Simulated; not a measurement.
# Se6Yb2Nd2, a composed functional: a self-consistent calculation at fixed positions

Program: an electronic-structure code (development build), plane waves with its own PAW datasets. The cell matches entry 1532902 of the Crystallography Open Database, at 0.999 times its volume per atom.

## Input

Lengths are in Å, energies in eV and positions fractional. Keys for the starting density, mixing and convergence are left out.

```yaml
crystal:
  lattice:
    - [4.000744, 0.0, 0.0]
    - [2.000372, -6.522267, 0.0]
    - [0.0, 0.0, -9.857137]
  atoms:
    - { symbol: Se, position: [0.088, 0.824, 0.75] }
    - { symbol: Se, position: [0.912, 0.176, 0.25] }
    - { symbol: Yb, position: [0.0, 0.0, 0.0] }
    - { symbol: Yb, position: [0.0, 0.0, 0.5] }
    - { symbol: Se, position: [0.35551, 0.28898, 0.9366] }
    - { symbol: Se, position: [0.64449, 0.71102, 0.4366] }
    - { symbol: Se, position: [0.64449, 0.71102, 0.0634] }
    - { symbol: Se, position: [0.35551, 0.28898, 0.5634] }
    - { symbol: Nd, position: [0.74853, 0.50294, 0.75] }
    - { symbol: Nd, position: [0.25147, 0.49706, 0.25] }
kpoints:
  mp_grid: { grid: [5, 3, 2], shift: [0.0, 0.0, 0.0] }
magnetization:
  spin_polarized: false
scf:
  occupations: { method: fermi_dirac, width: 0.0141 }
  lower_state_search: "off"
hamiltonian:
  pseudopotentials: { kind: paw }
  xc: { exchange: { slater: 0.11, pbe: 0.89 }, correlation: vwn5 }
basis:
  ecutwfc: 420
```

## Result

- Free energy: -75408.0119 eV per cell, -7540.8012 eV per atom (its zero depends on the PAW datasets)
- Energy extrapolated to zero smearing: -75407.9866 eV per cell
- Valence electrons: 172
- k-points at the start of the run: 16
- Spin: not polarised

Electrons near each atom are the smooth valence density's integral over a sphere (radii in Å: Se 1.40, Yb 1.40, Nd 1.40). The spheres may overlap, only waves up to 11 Å⁻¹ are summed, and the values aren't ionic charges.

| Atom | Electrons |
|---|---|
| Se 1 | 15.21 |
| Se 2 | 15.21 |
| Yb 3 | 22.11 |
| Yb 4 | 22.11 |
| Se 5 | 15.12 |
| Se 6 | 15.12 |
| Se 7 | 15.12 |
| Se 8 | 15.12 |
| Nd 9 | 11.44 |
| Nd 10 | 11.44 |

Long-wave Fourier components of the smooth valence density, as its integral over the cell times exp(-iG·r), in electrons:

| h k l | d, Å | Re | Im |
|---|---|---|---|
| 0 1 0 | 6.522 | 19.3 | 0.00 |
| 0 1 1 | 5.439 | -4.41 | 0.00 |
| 0 1 -1 | 5.439 | 4.41 | 0.00 |
| 0 0 2 | 4.929 | 31.3 | 0.00 |
| 0 1 2 | 3.932 | 34.7 | 0.00 |
| 0 1 -2 | 3.932 | 34.7 | 0.00 |
| 1 0 0 | 3.825 | 27.3 | 0.00 |
| 1 1 0 | 3.825 | 27.3 | 0.00 |
| 1 0 1 | 3.566 | 11.9 | 0.00 |
| 1 0 -1 | 3.566 | -11.9 | 0.00 |
| 1 1 1 | 3.566 | -11.9 | 0.00 |
| 1 1 -1 | 3.566 | 11.9 | 0.00 |
| 0 2 0 | 3.261 | -5.71 | 0.00 |
| 0 2 1 | 3.096 | -25.6 | 0.00 |

A later search on this cell and these settings reached a state 2.3 meV per atom lower, so the state above isn't the ground state.
